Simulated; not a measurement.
# Tm2SO2, LDA +U with spin-orbit coupling: a self-consistent calculation at fixed positions

Program: an electronic-structure code (development build), plane waves with its own PAW datasets. The cell matches entry 8104155 of the Crystallography Open Database, at 0.988 times its volume per atom.

## Input

Lengths are in Å, energies in eV and positions fractional. Keys for the starting density, mixing and convergence are left out.

```yaml
crystal:
  lattice:
    - [1.864203, 3.228892, 0.0]
    - [-1.864203, 3.228892, 0.0]
    - [0.0, 0.0, 6.497568]
  atoms:
    - { symbol: Tm, position: [0.3333, 0.3334, 0.2818], spin: 2, spin_axis: [0.0, 0.0, 1.0] }
    - { symbol: Tm, position: [0.6667, 0.6666, 0.7182], spin: -2, spin_axis: [0.0, 0.0, 1.0] }
    - { symbol: S, position: [0.0, 0.0, 0.0] }
    - { symbol: O, position: [0.3333, 0.3334, 0.629] }
    - { symbol: O, position: [0.6667, 0.6666, 0.371] }
kpoints:
  mp_grid: { grid: [6, 6, 3], shift: [0.0, 0.0, 0.5] }
magnetization:
  noncollinear: true
  spin_orbit: true
scf:
  occupations: { method: fermi_dirac, width: 0.0166 }
hamiltonian:
  pseudopotentials: { kind: paw_fr }
  xc: lda
  hubbard:
    projectors: all-electron-ortho-atomic
    sites: [{ species: Tm, l: f, u_eff: 5.14 }]
basis:
  ecutwfc: 420
```

## Result

- Free energy: -27382.5078 eV per cell, -5476.5016 eV per atom (its zero depends on the PAW datasets)
- Energy extrapolated to zero smearing: -27382.5078 eV per cell
- Valence electrons: 64
- k-points at the start of the run: 57
- Spin: spinor wavefunctions
- Total spin moment of the cell: about (0.0, 0.0, 0.0) μB

Electrons near each atom are the smooth valence density's integral over a sphere (radii in Å: Tm 1.40, S 1.32, O 0.95). The spheres may overlap, only waves up to 11 Å⁻¹ are summed, and the values aren't ionic charges. The spin moments are the program's own, under a smooth weight round each atom that overlaps its neighbours', so an atom can show some of a neighbour's spin and they needn't add up to the total.

| Atom | Electrons | Spin moment (x, y, z), μB |
|---|---|---|
| Tm 1 | 20.93 | 0.00, 0.00, 1.55 |
| Tm 2 | 20.93 | 0.00, 0.00, -1.55 |
| S 3 | 5.41 | 0.00, 0.00, 0.00 |
| O 4 | 5.72 | 0.00, 0.00, -0.03 |
| O 5 | 5.72 | 0.00, 0.00, 0.03 |

Eigenvalues of the Hubbard occupation matrices (spin and orbital together):

- Tm 1 4f: 0.02 0.03 1.00 1.00 1.00 1.00 1.00 1.00 1.00 1.00 1.00 1.00 1.00 1.00
- Tm 2 4f: 0.02 0.03 1.00 1.00 1.00 1.00 1.00 1.00 1.00 1.00 1.00 1.00 1.00 1.00

Long-wave Fourier components of the smooth valence density, as its integral over the cell times exp(-iG·r), in electrons:

| h k l | d, Å | Re | Im |
|---|---|---|---|
| 0 0 1 | 6.498 | -10.9 | 0.00 |
| 0 0 2 | 3.249 | -27.5 | 0.00 |
| 0 1 0 | 3.229 | -18.1 | 0.00 |
| 1 0 0 | 3.229 | -18.0 | 0.00 |
| 1 1 0 | 3.229 | -18.0 | 0.00 |
| 0 1 1 | 2.892 | -11.7 | 0.00 |
| 0 1 -1 | 2.892 | 29.0 | 0.00 |
| 1 0 1 | 2.892 | -11.7 | 0.00 |
| 1 0 -1 | 2.892 | 29.0 | 0.00 |
| 1 1 1 | 2.892 | 29.0 | 0.00 |
| 1 1 -1 | 2.892 | -11.7 | 0.00 |
| 0 1 2 | 2.290 | 16.0 | 0.00 |
| 0 1 -2 | 2.290 | 11.0 | 0.00 |
| 1 0 2 | 2.290 | 16.0 | 0.00 |

This state isn't known to be the ground state. An open f shell has many self-consistent states, and a run often ends in a higher one.
